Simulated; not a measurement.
# Ba4Fe2Mo2O12, PBE +U: a self-consistent calculation at fixed positions

Program: an electronic-structure code (development build), plane waves with its own PAW datasets. The cell matches entry 1533033 of the Crystallography Open Database, at 1.038 times its volume per atom.

## Input

Lengths are in Å, energies in eV and positions fractional. Keys for the starting density, mixing and convergence are left out.

```yaml
crystal:
  lattice:
    - [4.08519086, 8.17038172, 4.08519086]
    - [4.08519086, 0.0, 4.08519086]
    - [-4.08519086, 0.0, 4.08519086]
  atoms:
    - { symbol: Ba, position: [0.25, 0.25, 0.0] }
    - { symbol: Ba, position: [0.75, 0.25, 0.5] }
    - { symbol: Ba, position: [0.25, 0.75, 0.5] }
    - { symbol: Ba, position: [0.75, 0.75, 0.0] }
    - { symbol: Fe, position: [0.0, 0.5, 0.5], spin: 4.0 }
    - { symbol: Fe, position: [0.5, 0.5, 0.0], spin: 4.0 }
    - { symbol: Mo, position: [0.0, 0.0, 0.0], spin: 2.0 }
    - { symbol: Mo, position: [0.5, 0.0, 0.5], spin: 2.0 }
    - { symbol: O, position: [0.0, 0.2432, 0.7568] }
    - { symbol: O, position: [0.5, 0.2432, 0.2568] }
    - { symbol: O, position: [0.2432, 0.7568, 0.0] }
    - { symbol: O, position: [0.7432, 0.7568, 0.5] }
    - { symbol: O, position: [0.0, 0.7568, 0.2432] }
    - { symbol: O, position: [0.5, 0.7568, 0.7432] }
    - { symbol: O, position: [0.2568, 0.2432, 0.5] }
    - { symbol: O, position: [0.7568, 0.2432, 0.0] }
    - { symbol: O, position: [0.0, 0.2432, 0.2432] }
    - { symbol: O, position: [0.5, 0.2432, 0.7432] }
    - { symbol: O, position: [0.0, 0.7568, 0.7568] }
    - { symbol: O, position: [0.5, 0.7568, 0.2568] }
kpoints:
  mp_grid: { grid: [3, 4, 3], shift: [0.0, 0.5, 0.5] }
magnetization:
  spin_polarized: true
scf:
  occupations: { method: cold, width: 0.0966 }
hamiltonian:
  pseudopotentials: { kind: paw }
  xc: pbe
  hubbard:
    projectors: all-electron-ortho-atomic
    sites: [{ species: Fe, l: d, u_eff: 3.74 }]
basis:
  ecutwfc: 420
```

## Result

- Free energy: -49493.5688 eV per cell, -2474.6784 eV per atom (its zero depends on the PAW datasets)
- Energy extrapolated to zero smearing: -49493.5688 eV per cell
- Valence electrons: 172
- k-points at the start of the run: 18 (the crystal's symmetry wasn't imposed)
- Spin: collinear
- Total spin moment of the cell: about 8.0 μB

Electrons near each atom are the smooth valence density's integral over a sphere (radii in Å: Ba 1.40, Fe 1.40, Mo 1.40, O 0.95). The spheres may overlap, only waves up to 11 Å⁻¹ are summed, and the values aren't ionic charges. The spin moments are the program's own, from other spheres that don't overlap.

| Atom | Electrons | Spin moment, μB |
|---|---|---|
| Ba 1 | 7.39 | 0.00 |
| Ba 2 | 7.39 | 0.00 |
| Ba 3 | 7.39 | 0.00 |
| Ba 4 | 7.39 | 0.00 |
| Fe 5 | 15.51 | 3.48 |
| Fe 6 | 15.51 | 3.48 |
| Mo 7 | 13.22 | -0.01 |
| Mo 8 | 13.22 | -0.01 |
| O 9 | 5.68 | 0.04 |
| O 10 | 5.68 | 0.04 |
| O 11 | 5.68 | 0.04 |
| O 12 | 5.68 | 0.04 |
| O 13 | 5.68 | 0.04 |
| O 14 | 5.68 | 0.04 |
| O 15 | 5.68 | 0.04 |
| O 16 | 5.68 | 0.04 |
| O 17 | 5.68 | 0.04 |
| O 18 | 5.68 | 0.04 |
| O 19 | 5.68 | 0.04 |
| O 20 | 5.68 | 0.04 |

Long-wave Fourier components of the smooth valence density, as its integral over the cell times exp(-iG·r), in electrons:

| h k l | d, Å | Re | Im |
|---|---|---|---|
| 0 1 0 | 4.717 | -3.40 | 0.00 |
| 1 0 1 | 4.717 | -3.42 | 0.00 |
| 1 0 -1 | 4.717 | -3.42 | 0.00 |
| 2 1 0 | 4.717 | -3.44 | 0.00 |
| 1 1 1 | 4.085 | 44.5 | 0.00 |
| 1 1 -1 | 4.085 | 44.5 | 0.00 |
| 2 0 0 | 4.085 | 44.5 | 0.00 |
| 2 1 1 | 3.654 | -0.07 | 0.00 |
| 2 1 -1 | 3.654 | 0.07 | 0.00 |
| 2 0 1 | 3.336 | 0.05 | 0.00 |
| 2 0 -1 | 3.336 | -0.05 | 0.00 |
| 0 0 2 | 2.889 | 31.8 | 0.00 |
| 1 -1 1 | 2.889 | 31.7 | 0.00 |
| 1 -1 -1 | 2.889 | 31.7 | 0.00 |

This state isn't known to be the ground state.
